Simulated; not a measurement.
# P3Ag3Ca3, PBE: a self-consistent calculation at fixed positions

Program: an electronic-structure code (development build), plane waves with its own PAW datasets. The cell is strained, with displaced atoms. It was generated, and needn't be a real material.

## Input

Lengths are in Å, energies in eV and positions fractional. Keys for the starting density, mixing and convergence are left out.

```yaml
crystal:
  lattice:
    - [6.997835, 0.193888, -0.048417]
    - [-3.331006, 5.881027, 0.087955]
    - [-0.028686, 0.043611, 4.01368]
  atoms:
    - { symbol: P, position: [0.36586, 0.683562, 0.998199] }
    - { symbol: P, position: [0.647918, 0.318966, 0.939174] }
    - { symbol: Ag, position: [0.276407, 0.994744, 0.024289] }
    - { symbol: Ag, position: [0.749, 0.748611, 0.002372] }
    - { symbol: Ag, position: [0.986757, 0.242337, 0.01024] }
    - { symbol: Ca, position: [0.61105, 0.009192, 0.550198] }
    - { symbol: Ca, position: [0.414579, 0.392301, 0.559143] }
    - { symbol: Ca, position: [0.991522, 0.557062, 0.503586] }
    - { symbol: P, position: [0.007421, 0.022032, 0.524915] }
kpoints:
  mp_grid: { grid: [3, 3, 5], shift: [0.5, 0.0, 0.0] }
magnetization:
  spin_polarized: false
scf:
  occupations: { method: fermi_dirac }
  lower_state_search: "off"
hamiltonian:
  pseudopotentials: { kind: paw }
  xc: pbe
basis:
  ecutwfc: 420
```

## Result

- Free energy: -30494.4547 eV per cell, -3388.2727 eV per atom (its zero depends on the PAW datasets)
- Energy extrapolated to zero smearing: -30494.4525 eV per cell
- Valence electrons: 102
- k-points at the start of the run: 23
- Spin: not polarised

Electrons near each atom are the smooth valence density's integral over a sphere (radii in Å: P 1.39, Ag 1.40, Ca 1.40). The spheres may overlap, only waves up to 11 Å⁻¹ are summed, and the values aren't ionic charges.

| Atom | Electrons |
|---|---|
| P 1 | 4.64 |
| P 2 | 4.77 |
| Ag 3 | 18.20 |
| Ag 4 | 18.18 |
| Ag 5 | 18.24 |
| Ca 6 | 8.74 |
| Ca 7 | 8.72 |
| Ca 8 | 8.53 |
| P 9 | 4.61 |

Long-wave Fourier components of the smooth valence density, as the integral over the cell of the density times exp(-iG·r), in electrons:

| h k l | d, Å | Re | Im |
|---|---|---|---|
| 1 0 0 | 6.184 | 7.65 | 3.23 |
| 0 1 0 | 5.970 | 12.3 | -2.71 |
| 1 -1 0 | 5.890 | 7.34 | 1.30 |
| 0 0 1 | 4.013 | 27.3 | 3.06 |
| 1 1 0 | 3.545 | -15.3 | -16.4 |
| 2 -1 0 | 3.494 | -17.5 | 21.0 |
| 1 -2 0 | 3.378 | -15.0 | -14.1 |
| 1 0 -1 | 3.369 | 12.1 | 4.45 |
| 0 1 1 | 3.365 | 16.0 | 0.63 |
| 1 0 1 | 3.363 | 6.96 | -3.58 |
| 1 -1 -1 | 3.353 | 12.1 | -0.61 |
| 0 1 -1 | 3.297 | 12.5 | 4.77 |
| 1 -1 1 | 3.280 | 9.65 | 0.81 |
| 2 0 0 | 3.092 | -1.83 | 6.07 |

This state isn't known to be the ground state.
